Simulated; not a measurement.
# Tb2H4W, PBE: a self-consistent calculation at fixed positions

Program: an electronic-structure code (development build), plane waves with its own PAW datasets. The cell is a crystal's, with a point defect. It was generated, and needn't be a real material.

## Input

Lengths are in Å, energies in eV and positions fractional. Keys for the starting density, mixing and convergence are left out.

```yaml
crystal:
  lattice:
    - [-2.759972, 0.01195, 2.722681]
    - [2.769455, -0.019241, 2.732165]
    - [-0.031192, 5.484909, -0.007291]
  atoms:
    - { symbol: Tb, position: [0.000362, 0.032215, 0.003354] }
    - { symbol: Tb, position: [0.454239, 0.503661, 0.504451] }
    - { symbol: H, position: [0.935141, 0.525749, 0.235936] }
    - { symbol: H, position: [0.478444, 0.989275, 0.768709] }
    - { symbol: H, position: [0.957953, 0.452796, 0.782926] }
    - { symbol: H, position: [0.509847, 0.073912, 0.257431] }
    - { symbol: W, position: [0.47491, 0.53886, 0.994532] }
kpoints:
  mp_grid: { grid: [5, 5, 4], shift: [0.5, 0.5, 0.5] }
magnetization:
  spin_polarized: false
scf:
  occupations: { method: fermi_dirac }
  lower_state_search: "off"
hamiltonian:
  pseudopotentials: { kind: paw }
  xc: pbe
basis:
  ecutwfc: 420
```

## Result

- Free energy: -30324.7949 eV per cell, -4332.1136 eV per atom (its zero depends on the PAW datasets)
- Energy extrapolated to zero smearing: -30324.1320 eV per cell
- Valence electrons: 56
- k-points at the start of the run: 50
- Spin: not polarised

Electrons near each atom are the smooth valence density's integral over a sphere (radii in Å: Tb 1.40, H 0.66, W 1.40). The spheres may overlap, only waves up to 11 Å⁻¹ are summed, and the values aren't ionic charges.

| Atom | Electrons |
|---|---|
| Tb 1 | 17.36 |
| Tb 2 | 17.08 |
| H 3 | 0.63 |
| H 4 | 0.64 |
| H 5 | 0.65 |
| H 6 | 0.64 |
| W 7 | 12.67 |

Long-wave Fourier components of the smooth valence density, as its integral over the cell times exp(-iG·r), in electrons:

| h k l | d, Å | Re | Im |
|---|---|---|---|
| 0 0 1 | 5.485 | 11.8 | 0.48 |
| 0 1 0 | 3.890 | -9.45 | -0.63 |
| 1 0 0 | 3.877 | -8.82 | -4.98 |
| 0 1 -1 | 3.188 | 16.5 | -0.07 |
| 1 0 1 | 3.175 | 16.7 | 1.39 |
| 0 1 1 | 3.158 | 16.1 | -1.61 |
| 1 0 -1 | 3.157 | 15.8 | 3.01 |
| 1 -1 0 | 2.765 | 24.9 | 7.53 |
| 0 0 2 | 2.742 | 25.7 | -0.22 |
| 1 1 0 | 2.727 | 25.2 | -0.23 |
| 1 -1 1 | 2.480 | 4.63 | 1.28 |
| 1 -1 -1 | 2.458 | 5.87 | 0.99 |
| 1 1 -1 | 2.445 | 4.96 | -5.42 |
| 1 1 1 | 2.440 | 5.93 | -4.82 |

This state isn't known to be the ground state.
